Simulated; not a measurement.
# GeS4SrEu2, r2SCAN: a self-consistent calculation at fixed positions

Program: an electronic-structure code (development build), plane waves with its own PAW datasets. The cell is a known structure type with other elements put in, at an estimated volume. It was generated, and needn't be a real material.

## Input

Lengths are in Å, energies in eV and positions fractional. Keys for the starting density, mixing and convergence are left out.

```yaml
crystal:
  lattice:
    - [-3.584271, 3.584271, 4.246665]
    - [3.584271, -3.584271, 4.246665]
    - [3.584271, 3.584271, -4.246665]
  atoms:
    - { symbol: Ge, position: [0.5, 0.5, 0.0] }
    - { symbol: S, position: [0.14205, 0.53335, 0.0] }
    - { symbol: S, position: [0.46665, 0.46665, 0.6087] }
    - { symbol: S, position: [0.53335, 0.14205, 0.0] }
    - { symbol: S, position: [0.85795, 0.85795, 0.3913] }
    - { symbol: Sr, position: [0.0, 0.0, 0.0] }
    - { symbol: Eu, position: [0.75, 0.25, 0.5] }
    - { symbol: Eu, position: [0.25, 0.75, 0.5] }
kpoints:
  mp_grid: { grid: [4, 4, 4], shift: [0.0, 0.0, 0.0] }
magnetization:
  spin_polarized: false
scf:
  occupations: { method: fermi_dirac, width: 0.1136 }
  lower_state_search: standard
hamiltonian:
  pseudopotentials: { kind: paw }
  xc: r2scan
basis:
  ecutwfc: 500
```

## Result

- Free energy: -29037.9296 eV per cell, -3629.7412 eV per atom (its zero depends on the PAW datasets)
- Energy extrapolated to zero smearing: -29037.7331 eV per cell
- Valence electrons: 82
- k-points at the start of the run: 36 (the crystal's symmetry wasn't imposed)
- Spin: not polarised

Electrons near each atom are the smooth valence density's integral over a sphere (radii in Å: Ge 1.40, S 1.32, Sr 1.40, Eu 1.40). The spheres may overlap, only waves up to 11 Å⁻¹ are summed, and the values aren't ionic charges.

| Atom | Electrons |
|---|---|
| Ge 1 | 12.89 |
| S 2 | 5.42 |
| S 3 | 5.42 |
| S 4 | 5.42 |
| S 5 | 5.42 |
| Sr 6 | 7.92 |
| Eu 7 | 14.84 |
| Eu 8 | 14.84 |

Long-wave Fourier components of the smooth valence density, as its integral over the cell times exp(-iG·r), in electrons:

| h k l | d, Å | Re | Im |
|---|---|---|---|
| 0 1 0 | 5.478 | -8.17 | 0.00 |
| 0 1 -1 | 5.478 | -8.17 | 0.01 |
| 1 0 0 | 5.478 | -8.17 | 0.00 |
| 1 0 -1 | 5.478 | -8.17 | 0.01 |
| 0 0 1 | 5.069 | -5.72 | -0.01 |
| 1 -1 0 | 5.069 | -5.73 | 0.00 |
| 1 1 -1 | 4.247 | -14.7 | 0.00 |
| 1 -1 1 | 3.584 | 27.3 | 0.02 |
| 1 -1 -1 | 3.584 | 27.3 | -0.02 |
| 0 2 -1 | 3.255 | 35.2 | -9.73 |
| 1 1 0 | 3.255 | 35.2 | 9.72 |
| 1 1 -2 | 3.255 | 35.2 | 9.76 |
| 2 0 -1 | 3.255 | 35.2 | -9.73 |
| 0 1 1 | 2.999 | -3.54 | -5.41 |

This state isn't known to be the ground state.
